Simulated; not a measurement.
# Tm2Ni2Sb2Li2Ga4Pd2, PBE +U: a self-consistent calculation at fixed positions

Program: an electronic-structure code (development build), plane waves with its own PAW datasets. The cell is a stack of two films. It was generated, and needn't be a real material.

## Input

Lengths are in Å, energies in eV and positions fractional. Keys for the starting density, mixing and convergence are left out.

```yaml
crystal:
  lattice:
    - [4.485009, 0.000228, 0.000208]
    - [2.242307, -3.884751, -0.000245]
    - [0.000699, 0.001357, 15.095524]
  atoms:
    - { symbol: Tm, position: [0.746063, 0.647611, 0.188532] }
    - { symbol: Tm, position: [0.095974, 0.985215, 0.447038] }
    - { symbol: Ni, position: [0.404333, 0.328981, 0.124645] }
    - { symbol: Ni, position: [0.74646, 0.651822, 0.378589] }
    - { symbol: Sb, position: [0.096456, 0.981236, 0.065154] }
    - { symbol: Sb, position: [0.404393, 0.326646, 0.311898] }
    - { symbol: Li, position: [0.278214, 0.674277, 0.679178] }
    - { symbol: Li, position: [0.61827, 0.99126, 0.915074] }
    - { symbol: Ga, position: [0.588594, 0.002839, 0.736113] }
    - { symbol: Ga, position: [0.93107, 0.329534, 0.970442] }
    - { symbol: Ga, position: [0.941933, 0.332159, 0.622993] }
    - { symbol: Ga, position: [0.270971, 0.662879, 0.852894] }
    - { symbol: Pd, position: [0.599643, 0.00158, 0.560863] }
    - { symbol: Pd, position: [0.924915, 0.345368, 0.79411] }
kpoints:
  mp_grid: { grid: [5, 5, 2], shift: [0.0, 0.0, 0.5] }
magnetization:
  spin_polarized: false
scf:
  occupations: { method: fermi_dirac, width: 0.0206 }
hamiltonian:
  pseudopotentials: { kind: paw }
  xc: pbe
  hubbard:
    projectors: all-electron-ortho-atomic
    sites:
      - { species: Ni, l: d, u_eff: 6.06 }
      - { species: Pd, l: d, u_eff: 2.21 }
      - { species: Tm, l: f, u_eff: 3.61 }
basis:
  ecutwfc: 420
```

## Result

- Free energy: -79951.1417 eV per cell, -5710.7958 eV per atom (its zero depends on the PAW datasets)
- Energy extrapolated to zero smearing: -79951.1221 eV per cell
- Valence electrons: 206
- k-points at the start of the run: 25
- Spin: not polarised

Electrons near each atom are the smooth valence density's integral over a sphere (radii in Å: Tm 1.40, Ni 1.38, Sb 1.40, Li 1.40, Ga 1.40, Pd 1.40). The spheres may overlap, only waves up to 11 Å⁻¹ are summed, and the values aren't ionic charges.

| Atom | Electrons |
|---|---|
| Tm 1 | 20.95 |
| Tm 2 | 20.90 |
| Ni 3 | 17.72 |
| Ni 4 | 17.66 |
| Sb 5 | 13.71 |
| Sb 6 | 13.17 |
| Li 7 | 2.82 |
| Li 8 | 2.78 |
| Ga 9 | 12.02 |
| Ga 10 | 12.73 |
| Ga 11 | 12.00 |
| Ga 12 | 11.97 |
| Pd 13 | 17.30 |
| Pd 14 | 17.41 |

Eigenvalues of the Hubbard occupation matrices (for one spin):

- Tm 1 4f: 0.35 0.99 0.99 1.00 1.00 1.00 1.00
- Tm 2 4f: 0.33 1.00 1.00 1.00 1.00 1.00 1.00
- Ni 3 3d: 0.90 0.91 0.92 0.93 0.93
- Ni 4 3d: 0.91 0.91 0.92 0.93 0.93
- Pd 13 4d: 0.92 0.94 0.94 0.96 0.96
- Pd 14 4d: 0.90 0.92 0.93 0.97 0.97

Long-wave Fourier components of the smooth valence density, as its integral over the cell times exp(-iG·r), in electrons:

| h k l | d, Å | Re | Im |
|---|---|---|---|
| 0 0 1 | 15.095 | -5.55 | -10.6 |
| 0 0 2 | 7.548 | -4.27 | -2.81 |
| 0 0 3 | 5.032 | -19.8 | -26.2 |
| 0 1 0 | 3.885 | -1.24 | -12.1 |
| 1 0 0 | 3.885 | 9.35 | 19.2 |
| 1 1 0 | 3.884 | -18.0 | -22.4 |
| 0 0 4 | 3.774 | -22.7 | -2.44 |
| 0 1 -1 | 3.762 | -40.6 | -25.6 |
| 0 1 1 | 3.762 | -10.9 | 4.20 |
| 1 0 1 | 3.762 | 4.51 | 1.75 |
| 1 0 -1 | 3.762 | 2.07 | -26.9 |
| 1 1 -1 | 3.762 | 3.10 | -6.13 |
| 1 1 1 | 3.762 | 18.9 | 9.39 |
| 0 1 -2 | 3.454 | 50.4 | 4.78 |

This state isn't known to be the ground state.
